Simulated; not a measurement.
# Zr2Os2Cl12, a composed functional: a self-consistent calculation at fixed positions

Program: an electronic-structure code (development build), plane waves with its own PAW datasets. The cell is a known structure type with other elements put in, at an estimated volume. It was generated, and needn't be a real material.

## Input

Lengths are in Å, energies in eV and positions fractional. Keys for the starting density, mixing and convergence are left out.

```yaml
crystal:
  lattice:
    - [3.12925277, 5.42002139, 0.0]
    - [-3.12925277, 5.42002139, 0.0]
    - [0.0, 0.0, 11.74017482]
  atoms:
    - { symbol: Zr, position: [0.6667, 0.6666, 0.75] }
    - { symbol: Zr, position: [0.3333, 0.3334, 0.25] }
    - { symbol: Os, position: [0.0, 0.0, 0.75] }
    - { symbol: Os, position: [0.0, 0.0, 0.25] }
    - { symbol: Cl, position: [0.3328, 0.9771, 0.6309] }
    - { symbol: Cl, position: [0.6901, 0.3328, 0.6309] }
    - { symbol: Cl, position: [0.9771, 0.6901, 0.6309] }
    - { symbol: Cl, position: [0.6901, 0.9771, 0.8691] }
    - { symbol: Cl, position: [0.9771, 0.3328, 0.8691] }
    - { symbol: Cl, position: [0.3328, 0.6901, 0.8691] }
    - { symbol: Cl, position: [0.6672, 0.0229, 0.3691] }
    - { symbol: Cl, position: [0.3099, 0.6672, 0.3691] }
    - { symbol: Cl, position: [0.0229, 0.3099, 0.3691] }
    - { symbol: Cl, position: [0.3099, 0.0229, 0.1309] }
    - { symbol: Cl, position: [0.0229, 0.6672, 0.1309] }
    - { symbol: Cl, position: [0.6672, 0.3099, 0.1309] }
kpoints:
  mp_grid: { grid: [4, 4, 2], shift: [0.0, 0.0, 0.0] }
magnetization:
  spin_polarized: false
scf:
  occupations: { method: fermi_dirac }
  lower_state_search: "off"
hamiltonian:
  pseudopotentials: { kind: paw }
  xc: { exchange: { b88: 0.55, slater: 0.45 }, correlation: pbesol }
basis:
  ecutwfc: 420
```

## Result

- Free energy: -43526.0176 eV per cell, -2720.3761 eV per atom (its zero depends on the PAW datasets)
- Energy extrapolated to zero smearing: -43526.0102 eV per cell
- Valence electrons: 140
- k-points at the start of the run: 14
- Spin: not polarised

Electrons near each atom are the smooth valence density's integral over a sphere (radii in Å: Zr 1.40, Os 1.40, Cl 1.28). The spheres may overlap, only waves up to 11 Å⁻¹ are summed, and the values aren't ionic charges.

| Atom | Electrons |
|---|---|
| Zr 1 | 10.10 |
| Zr 2 | 10.10 |
| Os 3 | 14.74 |
| Os 4 | 14.74 |
| Cl 5 | 6.24 |
| Cl 6 | 6.24 |
| Cl 7 | 6.25 |
| Cl 8 | 6.24 |
| Cl 9 | 6.24 |
| Cl 10 | 6.25 |
| Cl 11 | 6.24 |
| Cl 12 | 6.24 |
| Cl 13 | 6.25 |
| Cl 14 | 6.24 |
| Cl 15 | 6.24 |
| Cl 16 | 6.25 |

Long-wave Fourier components of the smooth valence density, as its integral over the cell times exp(-iG·r), in electrons:

| h k l | d, Å | Re | Im |
|---|---|---|---|
| 0 0 2 | 5.870 | -51.3 | 0.00 |
| 0 1 0 | 5.420 | 20.0 | 0.00 |
| 1 1 0 | 5.420 | 20.0 | 0.00 |
| 1 0 0 | 5.420 | 20.0 | 0.00 |
| 0 1 1 | 4.921 | -18.2 | 0.00 |
| 0 1 -1 | 4.921 | 18.2 | 0.00 |
| 1 1 1 | 4.921 | 18.2 | 0.00 |
| 1 1 -1 | 4.921 | -18.2 | 0.00 |
| 1 0 1 | 4.921 | -18.2 | 0.00 |
| 1 0 -1 | 4.921 | 18.2 | 0.00 |
| 0 1 2 | 3.982 | -15.2 | 0.00 |
| 0 1 -2 | 3.982 | -15.2 | 0.00 |
| 1 0 2 | 3.982 | -15.2 | 0.00 |
| 1 0 -2 | 3.982 | -15.2 | 0.00 |

This state isn't known to be the ground state.
